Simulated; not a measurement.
# TaS2Li, PBE with spin-orbit coupling: a self-consistent calculation at fixed positions

Program: an electronic-structure code (development build), plane waves with its own PAW datasets. The cell is a known structure type with other elements put in, at an estimated volume. It was generated, and needn't be a real material.

## Input

Lengths are in Å, energies in eV and positions fractional. Keys for the starting density, mixing and convergence are left out.

```yaml
crystal:
  lattice:
    - [1.748111, 3.027816, 0.0]
    - [-1.748111, 3.027816, 0.0]
    - [0.0, 0.0, 6.254489]
  atoms:
    - { symbol: Ta, position: [0.0, 0.0, 0.0] }
    - { symbol: S, position: [0.33333, 0.33334, 0.238] }
    - { symbol: S, position: [0.66667, 0.66666, 0.762] }
    - { symbol: Li, position: [0.0, 0.0, 0.5] }
kpoints:
  mp_grid: { grid: [6, 6, 3], shift: [0.0, 0.0, 0.0] }
magnetization:
  noncollinear: true
  spin_orbit: true
scf:
  occupations: { method: gaussian, width: 0.0862 }
hamiltonian:
  pseudopotentials: { kind: paw_fr }
  xc: pbe
basis:
  ecutwfc: 420
```

## Result

- Free energy: -11968.0916 eV per cell, -2992.0229 eV per atom (its zero depends on the PAW datasets)
- Energy extrapolated to zero smearing: -11968.0899 eV per cell
- Valence electrons: 28
- k-points at the start of the run: 17
- Spin: spinor wavefunctions, with every site's spin moment under 0.01 μB

Electrons near each atom are the smooth valence density's integral over a sphere (radii in Å: Ta 1.40, S 1.32, Li 1.40). The spheres may overlap, only waves up to 11 Å⁻¹ are summed, and the values aren't ionic charges.

| Atom | Electrons |
|---|---|
| Ta 1 | 11.26 |
| S 2 | 5.55 |
| S 3 | 5.55 |
| Li 4 | 2.77 |

Long-wave Fourier components of the smooth valence density, as the integral over the cell of the density times exp(-iG·r), in electrons:

| h k l | d, Å | Re | Im |
|---|---|---|---|
| 0 0 1 | 6.255 | 9.04 | 0.00 |
| 0 0 2 | 3.127 | 3.04 | 0.00 |
| 0 1 0 | 3.028 | 5.80 | 0.00 |
| 1 0 0 | 3.028 | 5.80 | 0.00 |
| 1 1 0 | 3.028 | 5.80 | 0.00 |
| 0 1 1 | 2.725 | 0.09 | 0.00 |
| 0 1 -1 | 2.725 | 7.68 | 0.00 |
| 1 0 1 | 2.725 | 0.09 | 0.00 |
| 1 0 -1 | 2.725 | 7.68 | 0.00 |
| 1 1 1 | 2.725 | 7.68 | 0.00 |
| 1 1 -1 | 2.725 | 0.09 | 0.00 |
| 0 1 2 | 2.175 | 6.41 | 0.00 |
| 0 1 -2 | 2.175 | 7.00 | 0.00 |
| 1 0 2 | 2.175 | 6.41 | 0.00 |

This state isn't known to be the ground state.
